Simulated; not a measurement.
# I2Bi2Cd2Se4, a composed functional: a self-consistent calculation at fixed positions

Program: an electronic-structure code (development build), plane waves with its own PAW datasets. The cell is a crystal's, with a point defect. It was generated, and needn't be a real material.

## Input

Lengths are in Å, energies in eV and positions fractional. Keys for the starting density, mixing and convergence are left out.

```yaml
crystal:
  lattice:
    - [0.043577, 4.231303, -0.011297]
    - [6.987568, -2.044656, 0.078747]
    - [0.051587, 0.029093, -10.225691]
  atoms:
    - { symbol: I, position: [0.276976, 0.542857, 0.312428] }
    - { symbol: Bi, position: [0.704927, 0.421704, 0.685383] }
    - { symbol: Cd, position: [0.001234, 0.990549, 0.495583] }
    - { symbol: Cd, position: [0.019743, 0.028353, 0.987826] }
    - { symbol: Bi, position: [0.356626, 0.730155, 0.929732] }
    - { symbol: I, position: [0.632517, 0.278625, 0.065873] }
    - { symbol: Se, position: [0.963085, 0.839499, 0.258535] }
    - { symbol: Se, position: [0.078011, 0.159936, 0.739248] }
    - { symbol: Se, position: [0.338014, 0.721664, 0.552921] }
    - { symbol: Se, position: [0.581022, 0.278841, 0.436899] }
kpoints:
  mp_grid: { grid: [5, 3, 2], shift: [0.0, 0.0, 0.0] }
magnetization:
  spin_polarized: false
scf:
  occupations: { method: fermi_dirac }
  lower_state_search: "off"
hamiltonian:
  pseudopotentials: { kind: paw }
  xc: { exchange: rpbe, correlation: pbe }
basis:
  ecutwfc: 420
```

## Result

- Free energy: -78293.7293 eV per cell, -7829.3729 eV per atom (its zero depends on the PAW datasets)
- Energy extrapolated to zero smearing: -78293.6213 eV per cell
- Valence electrons: 168
- k-points at the start of the run: 16
- Spin: not polarised

Electrons near each atom are the smooth valence density's integral over a sphere (radii in Å: I 1.40, Bi 1.40, Cd 1.40, Se 1.40). The spheres may overlap, only waves up to 11 Å⁻¹ are summed, and the values aren't ionic charges.

| Atom | Electrons |
|---|---|
| I 1 | 14.93 |
| Bi 2 | 12.64 |
| Cd 3 | 18.65 |
| Cd 4 | 18.72 |
| Bi 5 | 12.70 |
| I 6 | 15.10 |
| Se 7 | 14.84 |
| Se 8 | 14.99 |
| Se 9 | 14.87 |
| Se 10 | 14.91 |

Long-wave Fourier components of the smooth valence density, as its integral over the cell times exp(-iG·r), in electrons:

| h k l | d, Å | Re | Im |
|---|---|---|---|
| 0 0 1 | 10.226 | -14.9 | -2.53 |
| 0 1 0 | 7.008 | 16.5 | -6.23 |
| 0 1 -1 | 5.796 | -2.82 | -9.94 |
| 0 1 1 | 5.766 | 21.5 | -1.20 |
| 0 0 2 | 5.113 | 26.2 | 4.60 |
| 0 1 -2 | 4.141 | 35.1 | -3.30 |
| 0 1 2 | 4.120 | 18.3 | -0.23 |
| 1 0 0 | 4.073 | 17.6 | -11.0 |
| 1 -1 0 | 4.027 | 20.0 | -6.72 |
| 1 0 1 | 3.789 | 5.60 | 6.73 |
| 1 0 -1 | 3.779 | 1.42 | 3.23 |
| 1 -1 1 | 3.756 | -9.71 | 2.15 |
| 1 -1 -1 | 3.738 | 8.84 | 1.02 |
| 0 2 0 | 3.504 | -8.85 | 0.21 |

This state isn't known to be the ground state.
